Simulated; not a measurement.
# Br4Mn4Se4Hg4, r2SCAN: a self-consistent calculation at fixed positions

Program: an electronic-structure code (development build), plane waves with its own PAW datasets. The cell is a known structure type with other elements put in, at an estimated volume. It was generated, and needn't be a real material.

## Input

Lengths are in Å, energies in eV and positions fractional. Keys for the starting density, mixing and convergence are left out.

```yaml
crystal:
  lattice:
    - [10.17987378, 0.0, 0.0]
    - [0.0, 4.3030701, 0.0]
    - [0.0, 0.0, 9.23683138]
  atoms:
    - { symbol: Br, position: [0.25, 0.0, 0.4623] }
    - { symbol: Br, position: [0.75, 0.0, 0.5377] }
    - { symbol: Mn, position: [0.0925, 0.0, 0.2163] }
    - { symbol: Mn, position: [0.4075, 0.0, 0.2163] }
    - { symbol: Mn, position: [0.5925, 0.0, 0.7837] }
    - { symbol: Mn, position: [0.9075, 0.0, 0.7837] }
    - { symbol: Br, position: [0.25, 0.0, 0.0188] }
    - { symbol: Br, position: [0.75, 0.0, 0.9812] }
    - { symbol: Se, position: [0.0078, 0.5, 0.7659] }
    - { symbol: Se, position: [0.4922, 0.5, 0.7659] }
    - { symbol: Se, position: [0.5078, 0.5, 0.2341] }
    - { symbol: Se, position: [0.9922, 0.5, 0.2341] }
    - { symbol: Hg, position: [0.25, 0.5, 0.78217] }
    - { symbol: Hg, position: [0.75, 0.5, 0.21783] }
    - { symbol: Hg, position: [0.0, 0.5, 0.5] }
    - { symbol: Hg, position: [0.5, 0.5, 0.5] }
kpoints:
  mp_grid: { grid: [2, 4, 2], shift: [0.5, 0.5, 0.5] }
magnetization:
  spin_polarized: false
scf:
  occupations: { method: fermi_dirac, width: 0.0107 }
  lower_state_search: "off"
hamiltonian:
  pseudopotentials: { kind: paw }
  xc: r2scan
basis:
  ecutwfc: 500
```

## Result

- Free energy: -104004.4843 eV per cell, -6500.2803 eV per atom (its zero depends on the PAW datasets)
- Energy extrapolated to zero smearing: -104004.4786 eV per cell
- Valence electrons: 232
- k-points at the start of the run: 2
- Spin: not polarised

Electrons near each atom are the smooth valence density's integral over a sphere (radii in Å: Br 1.40, Mn 1.40, Se 1.40, Hg 1.40). The spheres may overlap, only waves up to 11 Å⁻¹ are summed, and the values aren't ionic charges.

| Atom | Electrons |
|---|---|
| Br 1 | 6.05 |
| Br 2 | 6.05 |
| Mn 3 | 14.36 |
| Mn 4 | 14.36 |
| Mn 5 | 14.36 |
| Mn 6 | 14.36 |
| Br 7 | 6.17 |
| Br 8 | 6.17 |
| Se 9 | 15.31 |
| Se 10 | 15.31 |
| Se 11 | 15.31 |
| Se 12 | 15.31 |
| Hg 13 | 18.69 |
| Hg 14 | 18.69 |
| Hg 15 | 18.66 |
| Hg 16 | 18.66 |

Long-wave Fourier components of the smooth valence density, as its integral over the cell times exp(-iG·r), in electrons:

| h k l | d, Å | Re | Im |
|---|---|---|---|
| 0 0 1 | 9.237 | -11.8 | 0.00 |
| 1 0 1 | 6.841 | 4.35 | 0.00 |
| 1 0 -1 | 6.841 | -4.35 | 0.00 |
| 2 0 0 | 5.090 | 54.7 | 0.00 |
| 0 0 2 | 4.618 | -77.7 | 0.00 |
| 2 0 1 | 4.458 | -28.7 | 0.00 |
| 2 0 -1 | 4.458 | -28.7 | 0.00 |
| 0 1 0 | 4.303 | -47.3 | 0.00 |
| 1 0 2 | 4.206 | 3.54 | 0.00 |
| 1 0 -2 | 4.206 | -3.54 | 0.00 |
| 0 1 1 | 3.901 | 28.9 | 0.00 |
| 0 1 -1 | 3.901 | 28.9 | 0.00 |
| 1 1 1 | 3.642 | -57.8 | 0.00 |
| 1 1 -1 | 3.642 | 57.8 | 0.00 |

This state isn't known to be the ground state.
